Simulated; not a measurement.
# S6Al4, a composed functional: a self-consistent calculation at fixed positions

Program: an electronic-structure code (development build), plane waves with its own PAW datasets. The cell is a known structure type with other elements put in, at an estimated volume. It was generated, and needn't be a real material.

## Input

Lengths are in Å, energies in eV and positions fractional. Keys for the starting density, mixing and convergence are left out.

```yaml
crystal:
  lattice:
    - [0.0, 6.473424, 0.0]
    - [5.617354, -3.236712, 0.0]
    - [3.636871, 0.0, -6.028922]
  atoms:
    - { symbol: S, position: [0.75, 0.3334, 0.0] }
    - { symbol: S, position: [0.5834, 0.3334, 0.5] }
    - { symbol: S, position: [0.0833, 0.0, 0.0] }
    - { symbol: S, position: [0.9167, 0.0, 0.5] }
    - { symbol: S, position: [0.4166, 0.6666, 0.0] }
    - { symbol: S, position: [0.25, 0.6666, 0.5] }
    - { symbol: Al, position: [0.4583, 0.0832, 0.875] }
    - { symbol: Al, position: [0.6249, 0.0832, 0.375] }
    - { symbol: Al, position: [0.125, 0.4166, 0.875] }
    - { symbol: Al, position: [0.2916, 0.4166, 0.375] }
kpoints:
  mp_grid: { grid: [4, 4, 3], shift: [0.0, 0.5, 0.5] }
magnetization:
  spin_polarized: false
scf:
  occupations: { method: fermi_dirac }
  lower_state_search: "off"
hamiltonian:
  pseudopotentials: { kind: paw }
  xc: { exchange: { rpw86: 0.21, slater: 0.79 }, correlation: lyp }
basis:
  ecutwfc: 420
```

## Result

- Free energy: -7256.2216 eV per cell, -725.6222 eV per atom (its zero depends on the PAW datasets)
- Energy extrapolated to zero smearing: -7256.2216 eV per cell
- Valence electrons: 48
- k-points at the start of the run: 16
- Spin: not polarised

Electrons near each atom are the smooth valence density's integral over a sphere (radii in Å: S 1.32, Al 1.40). The spheres may overlap, only waves up to 11 Å⁻¹ are summed, and the values aren't ionic charges.

| Atom | Electrons |
|---|---|
| S 1 | 5.46 |
| S 2 | 5.46 |
| S 3 | 5.31 |
| S 4 | 5.31 |
| S 5 | 5.46 |
| S 6 | 5.46 |
| Al 7 | 2.43 |
| Al 8 | 2.43 |
| Al 9 | 2.42 |
| Al 10 | 2.42 |

Long-wave Fourier components of the smooth valence density, as the integral over the cell of the density times exp(-iG·r), in electrons:

| h k l | d, Å | Re | Im |
|---|---|---|---|
| 1 0 0 | 5.371 | -1.73 | -2.02 |
| 1 -1 0 | 5.371 | -1.73 | 2.02 |
| 0 1 0 | 4.810 | 0.28 | -2.89 |
| 1 0 1 | 4.747 | 1.38 | -0.19 |
| 1 -1 -1 | 4.747 | -1.38 | -0.19 |
| 1 0 -1 | 3.536 | -0.05 | -0.75 |
| 1 -1 1 | 3.536 | 0.05 | -0.75 |
| 0 1 2 | 3.492 | 1.46 | -0.01 |
| 1 1 1 | 3.241 | -0.01 | -10.3 |
| 1 -2 -1 | 3.241 | 0.01 | -10.3 |
| 2 -1 0 | 3.237 | 10.2 | 0.00 |
| 1 0 2 | 3.028 | 0.36 | -0.49 |
| 1 -1 -2 | 3.028 | 0.36 | 0.49 |
| 0 0 2 | 3.014 | 16.1 | 1.95 |

This state isn't known to be the ground state.
